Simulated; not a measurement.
# NiBr3Cs, r2SCAN: a self-consistent calculation at fixed positions

Program: an electronic-structure code (development build), plane waves with its own PAW datasets. The cell is a known structure type with other elements put in, at an estimated volume. It was generated, and needn't be a real material.

## Input

Lengths are in Å, energies in eV and positions fractional. Keys for the starting density, mixing and convergence are left out.

```yaml
crystal:
  lattice:
    - [5.12830444, 0.0, 0.0]
    - [0.0, 5.12830444, 0.0]
    - [0.0, 0.0, 5.12830444]
  atoms:
    - { symbol: Ni, position: [0.0, 0.0, 0.0], spin: 2.0 }
    - { symbol: Br, position: [0.5, 0.0, 0.0] }
    - { symbol: Br, position: [0.0, 0.5, 0.0] }
    - { symbol: Br, position: [0.0, 0.0, 0.5] }
    - { symbol: Cs, position: [0.5, 0.5, 0.5] }
kpoints:
  mp_grid: { grid: [4, 4, 4], shift: [0.0, 0.0, 0.0] }
magnetization:
  spin_polarized: true
scf:
  occupations: { method: fermi_dirac }
hamiltonian:
  pseudopotentials: { kind: paw }
  xc: r2scan
basis:
  ecutwfc: 500
```

## Result

- Free energy: -19915.4513 eV per cell, -3983.0903 eV per atom (its zero depends on the PAW datasets)
- Energy extrapolated to zero smearing: -19915.4398 eV per cell
- Valence electrons: 48
- k-points at the start of the run: 10
- Spin: collinear
- Total spin moment of the cell: about 1.9 μB

Electrons near each atom are the smooth valence density's integral over a sphere (radii in Å: Ni 1.38, Br 1.40, Cs 1.40). The spheres may overlap, only waves up to 11 Å⁻¹ are summed, and the values aren't ionic charges. The spin moments are the program's own, from other spheres that don't overlap.

| Atom | Electrons | Spin moment, μB |
|---|---|---|
| Ni 1 | 17.03 | 1.60 |
| Br 2 | 6.18 | 0.08 |
| Br 3 | 6.18 | 0.08 |
| Br 4 | 6.18 | 0.08 |
| Cs 5 | 6.73 | 0.00 |

Long-wave Fourier components of the smooth valence density, as the integral over the cell of the density times exp(-iG·r), in electrons:

| h k l | d, Å | Re | Im |
|---|---|---|---|
| 0 0 1 | 5.128 | 15.2 | 0.00 |
| 0 1 0 | 5.128 | 15.2 | 0.00 |
| 1 0 0 | 5.128 | 15.2 | 0.00 |
| 0 1 1 | 3.626 | 14.7 | 0.00 |
| 0 1 -1 | 3.626 | 14.7 | 0.00 |
| 1 0 1 | 3.626 | 14.7 | 0.00 |
| 1 0 -1 | 3.626 | 14.7 | 0.00 |
| 1 1 0 | 3.626 | 14.7 | 0.00 |
| 1 -1 0 | 3.626 | 14.7 | 0.00 |
| 1 1 1 | 2.961 | 2.01 | 0.00 |
| 1 1 -1 | 2.961 | 2.01 | 0.00 |
| 1 -1 1 | 2.961 | 2.01 | 0.00 |
| 1 -1 -1 | 2.961 | 2.01 | 0.00 |
| 0 0 2 | 2.564 | 20.4 | 0.00 |

This state isn't known to be the ground state.
